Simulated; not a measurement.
# Ir4Gd2, PBE: a self-consistent calculation at fixed positions

Program: an electronic-structure code (development build), plane waves with its own PAW datasets. The cell is a known structure type with other elements put in, then strained and with its atoms displaced. It was generated, and needn't be a real material.

## Input

Lengths are in Å, energies in eV and positions fractional. Keys for the starting density, mixing and convergence are left out.

```yaml
crystal:
  lattice:
    - [-0.004574, 3.811118, 3.812508]
    - [3.749128, 0.017496, 3.790438]
    - [3.757225, 3.797145, 0.009399]
  atoms:
    - { symbol: Ir, position: [0.63028, 0.626258, 0.605825] }
    - { symbol: Ir, position: [0.110678, 0.611813, 0.651197] }
    - { symbol: Ir, position: [0.62532, 0.657247, 0.114901] }
    - { symbol: Ir, position: [0.602749, 0.118224, 0.628594] }
    - { symbol: Gd, position: [0.013655, 0.99213, 0.974947] }
    - { symbol: Gd, position: [0.225707, 0.239238, 0.297989] }
kpoints:
  mp_grid: { grid: [4, 4, 4], shift: [0.5, 0.0, 0.5] }
magnetization:
  spin_polarized: false
scf:
  occupations: { method: fermi_dirac }
  lower_state_search: "off"
hamiltonian:
  pseudopotentials: { kind: paw }
  xc: pbe
basis:
  ecutwfc: 420
```

## Result

- Free energy: -66395.8364 eV per cell, -11065.9727 eV per atom (its zero depends on the PAW datasets)
- Energy extrapolated to zero smearing: -66395.0585 eV per cell
- Valence electrons: 104
- k-points at the start of the run: 32
- Spin: not polarised

Electrons near each atom are the smooth valence density's integral over a sphere (radii in Å: Ir 1.40, Gd 1.40). The spheres may overlap, only waves up to 11 Å⁻¹ are summed, and the values aren't ionic charges.

| Atom | Electrons |
|---|---|
| Ir 1 | 16.14 |
| Ir 2 | 16.13 |
| Ir 3 | 16.14 |
| Ir 4 | 16.14 |
| Gd 5 | 16.00 |
| Gd 6 | 16.00 |

Long-wave Fourier components of the smooth valence density, as its integral over the cell times exp(-iG·r), in electrons:

| h k l | d, Å | Re | Im |
|---|---|---|---|
| 1 0 0 | 4.383 | -2.96 | 3.70 |
| 1 1 1 | 4.376 | -4.19 | -2.63 |
| 0 0 1 | 4.362 | -7.74 | 8.67 |
| 0 1 0 | 4.349 | -2.20 | 6.93 |
| 1 1 0 | 3.797 | -6.93 | -3.33 |
| 1 0 1 | 3.795 | 2.74 | 2.85 |
| 0 1 1 | 3.755 | 1.87 | 5.46 |
| 2 1 1 | 2.695 | 18.4 | 1.07 |
| 1 0 -1 | 2.675 | 17.6 | 0.31 |
| 0 1 -1 | 2.673 | 18.0 | 5.17 |
| 1 1 2 | 2.671 | 17.7 | -2.18 |
| 1 -1 0 | 2.668 | 18.4 | 0.12 |
| 1 2 1 | 2.666 | 18.2 | -3.09 |
| 2 1 0 | 2.294 | 16.8 | 14.8 |

This state isn't known to be the ground state.
